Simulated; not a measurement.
# Tm2Se2, PBE: a self-consistent calculation at fixed positions

Program: an electronic-structure code (development build), plane waves with its own PAW datasets. The cell matches entry 1538171 of the Crystallography Open Database, at 1.036 times its volume per atom.

## Input

Lengths are in Å, energies in eV and positions fractional. Keys for the starting density, mixing and convergence are left out.

```yaml
crystal:
  lattice:
    - [0.0, 5.70653475, 5.70653475]
    - [2.85326737, 0.0, 2.85326737]
    - [2.85326737, 2.85326737, 0.0]
  atoms:
    - { symbol: Tm, position: [0.25, 0.5, 0.5] }
    - { symbol: Tm, position: [0.75, 0.5, 0.5] }
    - { symbol: Se, position: [0.0, 0.0, 0.0] }
    - { symbol: Se, position: [0.5, 0.0, 0.0] }
kpoints:
  mp_grid: { grid: [3, 6, 6], shift: [0.0, 0.0, 0.0] }
magnetization:
  spin_polarized: true
scf:
  occupations: { method: fermi_dirac, width: 0.0943 }
hamiltonian:
  pseudopotentials: { kind: paw }
  xc: pbe
basis:
  ecutwfc: 420
```

## Result

- Free energy: -36769.1573 eV per cell, -9192.2893 eV per atom (its zero depends on the PAW datasets)
- Energy extrapolated to zero smearing: -36768.9627 eV per cell
- Valence electrons: 78
- k-points at the start of the run: 56 (the crystal's symmetry wasn't imposed)
- Spin: collinear
- Total spin moment of the cell: about 2.3 μB

Electrons near each atom are the smooth valence density's integral over a sphere (radii in Å: Tm 1.40, Se 1.40). The spheres may overlap, only waves up to 11 Å⁻¹ are summed, and the values aren't ionic charges. The spin moments are the program's own, from other spheres that don't overlap.

| Atom | Electrons | Spin moment, μB |
|---|---|---|
| Tm 1 | 20.86 | 1.20 |
| Tm 2 | 20.86 | 1.20 |
| Se 3 | 15.13 | 0.00 |
| Se 4 | 15.13 | 0.00 |

Long-wave Fourier components of the smooth valence density, as its integral over the cell times exp(-iG·r), in electrons:

| h k l | d, Å | Re | Im |
|---|---|---|---|
| 2 0 0 | 3.295 | -10.0 | 0.00 |
| 2 1 1 | 3.295 | -10.1 | 0.00 |
| 0 0 1 | 3.295 | -10.1 | 0.00 |
| 0 1 0 | 3.295 | -10.1 | 0.00 |
| 2 0 1 | 2.853 | 51.8 | 0.00 |
| 2 1 0 | 2.853 | 51.8 | 0.00 |
| 0 1 1 | 2.853 | 51.8 | 0.00 |
| 4 1 1 | 2.018 | 39.2 | 0.00 |
| 2 0 -1 | 2.018 | 39.2 | 0.00 |
| 2 -1 0 | 2.018 | 39.2 | 0.00 |
| 0 1 -1 | 2.018 | 39.2 | 0.00 |
| 2 1 2 | 2.018 | 39.2 | 0.00 |
| 2 2 1 | 2.018 | 39.2 | 0.00 |
| 4 0 1 | 1.721 | -6.66 | 0.00 |

This state isn't known to be the ground state. An open f shell has many self-consistent states, and a run often ends in a higher one.
